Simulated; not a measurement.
# HoC, PBE: a self-consistent calculation at fixed positions

Program: an electronic-structure code (development build), plane waves with its own PAW datasets. The cell is a known structure type with other elements put in, then strained and with its atoms displaced. It was generated, and needn't be a real material.

## Input

Lengths are in Å, energies in eV and positions fractional. Keys for the starting density, mixing and convergence are left out.

```yaml
crystal:
  lattice:
    - [-0.000707, 2.408596, 2.433862]
    - [2.34058, 0.000811, 2.432344]
    - [2.352706, 2.419203, -0.011315]
  atoms:
    - { symbol: Ho, position: [0.911317, 0.058981, 0.024685] }
    - { symbol: C, position: [0.524801, 0.490904, 0.534164] }
kpoints:
  mp_grid: { grid: [6, 6, 6], shift: [0.0, 0.5, 0.5] }
magnetization:
  spin_polarized: false
scf:
  occupations: { method: fermi_dirac }
  lower_state_search: "off"
hamiltonian:
  pseudopotentials: { kind: paw }
  xc: pbe
basis:
  ecutwfc: 420
```

## Result

- Free energy: -11567.1148 eV per cell, -5783.5574 eV per atom (its zero depends on the PAW datasets)
- Energy extrapolated to zero smearing: -11566.8579 eV per cell
- Valence electrons: 25
- k-points at the start of the run: 108
- Spin: not polarised

Electrons near each atom are the smooth valence density's integral over a sphere (radii in Å: Ho 1.40, C 1.06). The spheres may overlap, only waves up to 11 Å⁻¹ are summed, and the values aren't ionic charges.

| Atom | Electrons |
|---|---|
| Ho 1 | 19.39 |
| C 2 | 3.77 |

Long-wave Fourier components of the smooth valence density, as its integral over the cell times exp(-iG·r), in electrons:

| h k l | d, Å | Re | Im |
|---|---|---|---|
| 0 0 1 | 2.783 | 10.5 | -1.50 |
| 1 0 0 | 2.767 | 8.67 | 7.15 |
| 1 1 1 | 2.766 | 10.7 | 1.10 |
| 0 1 0 | 2.764 | 9.70 | -4.78 |
| 1 1 0 | 2.439 | 13.1 | 1.92 |
| 1 0 1 | 2.413 | 12.1 | 3.72 |
| 0 1 1 | 2.347 | 11.3 | -5.78 |
| 0 1 -1 | 1.719 | 8.06 | -1.40 |
| 2 1 1 | 1.712 | 6.86 | 3.81 |
| 1 0 -1 | 1.696 | 6.27 | 4.84 |
| 1 1 2 | 1.687 | 7.84 | -1.25 |
| 1 2 1 | 1.687 | 7.55 | -2.59 |
| 1 -1 0 | 1.679 | 5.00 | 5.63 |
| 1 1 -1 | 1.468 | 4.99 | 1.87 |

This state isn't known to be the ground state.
